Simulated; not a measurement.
# Zn2Tb2, PBE: a self-consistent calculation at fixed positions

Program: an electronic-structure code (development build), plane waves with its own PAW datasets. The cell matches entry 1539648 of the Crystallography Open Database, at 1.035 times its volume per atom.

## Input

Lengths are in Å, energies in eV and positions fractional. Keys for the starting density, mixing and convergence are left out.

```yaml
crystal:
  lattice:
    - [3.60739911, 3.60739911, 0.0]
    - [0.0, 3.60739911, 3.60739911]
    - [3.60739911, 0.0, 3.60739911]
  atoms:
    - { symbol: Zn, position: [0.25, 0.25, 0.25], spin: 0.0 }
    - { symbol: Zn, position: [0.75, 0.75, 0.75], spin: 0.0 }
    - { symbol: Tb, position: [0.0, 0.0, 0.0], spin: 6.0 }
    - { symbol: Tb, position: [0.5, 0.5, 0.5], spin: 6.0 }
kpoints:
  mp_grid: { grid: [4, 4, 4], shift: [0.0, 0.0, 0.0] }
magnetization:
  spin_polarized: true
scf:
  occupations: { method: fermi_dirac }
hamiltonian:
  pseudopotentials: { kind: paw }
  xc: pbe
basis:
  ecutwfc: 420
```

## Result

- Free energy: -26527.0009 eV per cell, -6631.7502 eV per atom (its zero depends on the PAW datasets)
- Energy extrapolated to zero smearing: -26526.7878 eV per cell
- Valence electrons: 62
- k-points at the start of the run: 36 (the crystal's symmetry wasn't imposed)
- Spin: collinear
- Total spin moment of the cell: about 12.4 μB

Electrons near each atom are the smooth valence density's integral over a sphere (radii in Å: Zn 1.40, Tb 1.40). The spheres may overlap, only waves up to 11 Å⁻¹ are summed, and the values aren't ionic charges. The spin moments are the program's own, from other spheres that don't overlap.

| Atom | Electrons | Spin moment, μB |
|---|---|---|
| Zn 1 | 11.18 | 0.04 |
| Zn 2 | 11.18 | 0.04 |
| Tb 3 | 16.79 | 5.93 |
| Tb 4 | 16.79 | 5.93 |

Long-wave Fourier components of the smooth valence density, as its integral over the cell times exp(-iG·r), in electrons:

| h k l | d, Å | Re | Im |
|---|---|---|---|
| 1 0 1 | 3.607 | 7.55 | 0.00 |
| 0 1 1 | 3.607 | 7.55 | 0.00 |
| 1 1 0 | 3.607 | 7.55 | 0.00 |
| 0 1 -1 | 2.551 | 35.3 | 0.00 |
| 1 0 -1 | 2.551 | 35.3 | 0.00 |
| 1 1 2 | 2.551 | 35.3 | 0.00 |
| 1 -1 0 | 2.551 | 35.3 | 0.00 |
| 2 1 1 | 2.551 | 35.3 | 0.00 |
| 1 2 1 | 2.551 | 35.3 | 0.00 |
| 0 0 2 | 2.083 | 3.25 | 0.00 |
| 0 2 0 | 2.083 | 3.25 | 0.00 |
| 2 0 0 | 2.083 | 3.25 | 0.00 |
| 2 2 2 | 2.083 | 3.25 | 0.00 |
| 2 0 2 | 1.804 | 24.8 | 0.00 |

This state isn't known to be the ground state. An open f shell has many self-consistent states, and a run often ends in a higher one.
